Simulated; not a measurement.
# GdInPd2, a composed functional +U: a self-consistent calculation at fixed positions

Program: an electronic-structure code (development build), plane waves with its own PAW datasets. The cell is strained, with displaced atoms. It was generated, and needn't be a real material.

## Input

Lengths are in Å, energies in eV and positions fractional. Keys for the starting density, mixing and convergence are left out.

```yaml
crystal:
  lattice:
    - [0.005081, 3.286528, 3.298385]
    - [3.324907, -0.026448, 3.329914]
    - [3.343971, 3.33712, -0.045511]
  atoms:
    - { symbol: Gd, position: [0.512661, 0.491085, 0.514854] }
    - { symbol: In, position: [0.993217, 0.011533, 0.978479] }
    - { symbol: Pd, position: [0.243334, 0.232384, 0.277929] }
    - { symbol: Pd, position: [0.776399, 0.73388, 0.726313] }
kpoints:
  mp_grid: { grid: [5, 5, 5], shift: [0.0, 0.5, 0.5] }
magnetization:
  spin_polarized: false
scf:
  occupations: { method: fermi_dirac }
hamiltonian:
  pseudopotentials: { kind: paw }
  xc: { exchange: rpw86, correlation: lyp }
  hubbard:
    projectors: all-electron-ortho-atomic
    sites: [{ species: Gd, l: f, u_eff: 5.1 }]
basis:
  ecutwfc: 420
```

## Result

- Free energy: -29054.3695 eV per cell, -7263.5924 eV per atom (its zero depends on the PAW datasets)
- Energy extrapolated to zero smearing: -29054.3234 eV per cell
- Valence electrons: 67
- k-points at the start of the run: 63
- Spin: not polarised

Electrons near each atom are the smooth valence density's integral over a sphere (radii in Å: Gd 1.40, In 1.40, Pd 1.40). The spheres may overlap, only waves up to 11 Å⁻¹ are summed, and the values aren't ionic charges.

| Atom | Electrons |
|---|---|
| Gd 1 | 16.18 |
| In 2 | 11.66 |
| Pd 3 | 17.43 |
| Pd 4 | 17.43 |

Eigenvalues of the Hubbard occupation matrices (for one spin):

- Gd 1 4f: 0.00 0.00 0.00 0.97 0.97 0.97 0.98

Long-wave Fourier components of the smooth valence density, as its integral over the cell times exp(-iG·r), in electrons:

| h k l | d, Å | Re | Im |
|---|---|---|---|
| 0 0 1 | 3.891 | -8.12 | 2.49 |
| 0 1 0 | 3.861 | -3.48 | -1.36 |
| 1 1 1 | 3.821 | -2.08 | 2.48 |
| 1 0 0 | 3.813 | -0.71 | 1.21 |
| 1 1 0 | 3.336 | -5.30 | -1.63 |
| 0 1 1 | 3.332 | -5.05 | -2.22 |
| 1 0 1 | 3.324 | -5.65 | 1.38 |
| 0 1 -1 | 2.382 | 32.6 | 2.25 |
| 1 0 -1 | 2.362 | 32.1 | -1.29 |
| 1 1 2 | 2.362 | 32.0 | -0.04 |
| 1 2 1 | 2.353 | 32.4 | 2.20 |
| 1 -1 0 | 2.345 | 32.0 | -3.51 |
| 2 1 1 | 2.328 | 32.0 | -1.32 |
| 1 1 -1 | 2.027 | 1.97 | -1.04 |

This state isn't known to be the ground state.
